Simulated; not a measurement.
# MnF3, r2SCAN: a self-consistent calculation at fixed positions

Program: an electronic-structure code (development build), plane waves with its own PAW datasets. The cell is a known structure type with other elements put in, at an estimated volume. It was generated, and needn't be a real material.

## Input

Lengths are in Å, energies in eV and positions fractional. Keys for the starting density, mixing and convergence are left out.

```yaml
crystal:
  lattice:
    - [3.9347274, 0.0, 0.0]
    - [0.0, 3.9347274, 0.0]
    - [0.0, 0.0, 3.9347274]
  atoms:
    - { symbol: Mn, position: [0.0, 0.0, 0.0], spin: 4.0 }
    - { symbol: F, position: [0.5, 0.0, 0.0] }
    - { symbol: F, position: [0.0, 0.5, 0.0] }
    - { symbol: F, position: [0.0, 0.0, 0.5] }
kpoints:
  mp_grid: { grid: [5, 5, 5], shift: [0.5, 0.5, 0.5] }
magnetization:
  spin_polarized: true
scf:
  occupations: { method: fermi_dirac, width: 0.0938 }
hamiltonian:
  pseudopotentials: { kind: paw }
  xc: r2scan
basis:
  ecutwfc: 500
```

## Result

- Free energy: -6335.8283 eV per cell, -1583.9571 eV per atom (its zero depends on the PAW datasets)
- Energy extrapolated to zero smearing: -6335.8227 eV per cell
- Valence electrons: 36
- k-points at the start of the run: 10
- Spin: collinear
- Total spin moment of the cell: about 4.0 μB

Electrons near each atom are the smooth valence density's integral over a sphere (radii in Å: Mn 1.40, F 0.96). The spheres may overlap, only waves up to 11 Å⁻¹ are summed, and the values aren't ionic charges. The spin moments are the program's own, from other spheres that don't overlap.

| Atom | Electrons | Spin moment, μB |
|---|---|---|
| Mn 1 | 14.62 | 3.48 |
| F 2 | 6.73 | 0.02 |
| F 3 | 6.73 | 0.02 |
| F 4 | 6.73 | 0.02 |

Long-wave Fourier components of the smooth valence density, as the integral over the cell of the density times exp(-iG·r), in electrons:

| h k l | d, Å | Re | Im |
|---|---|---|---|
| 0 0 1 | 3.935 | 17.6 | 0.00 |
| 0 1 0 | 3.935 | 17.6 | 0.00 |
| 1 0 0 | 3.935 | 17.6 | 0.00 |
| 0 1 1 | 2.782 | 4.40 | 0.00 |
| 0 1 -1 | 2.782 | 4.40 | 0.00 |
| 1 0 1 | 2.782 | 4.40 | 0.00 |
| 1 0 -1 | 2.782 | 4.40 | 0.00 |
| 1 1 0 | 2.782 | 4.40 | 0.00 |
| 1 -1 0 | 2.782 | 4.40 | 0.00 |
| 1 1 1 | 2.272 | -5.15 | 0.00 |
| 1 1 -1 | 2.272 | -5.15 | 0.00 |
| 1 -1 1 | 2.272 | -5.15 | 0.00 |
| 1 -1 -1 | 2.272 | -5.15 | 0.00 |
| 0 0 2 | 1.967 | 19.2 | 0.00 |

This state isn't known to be the ground state.
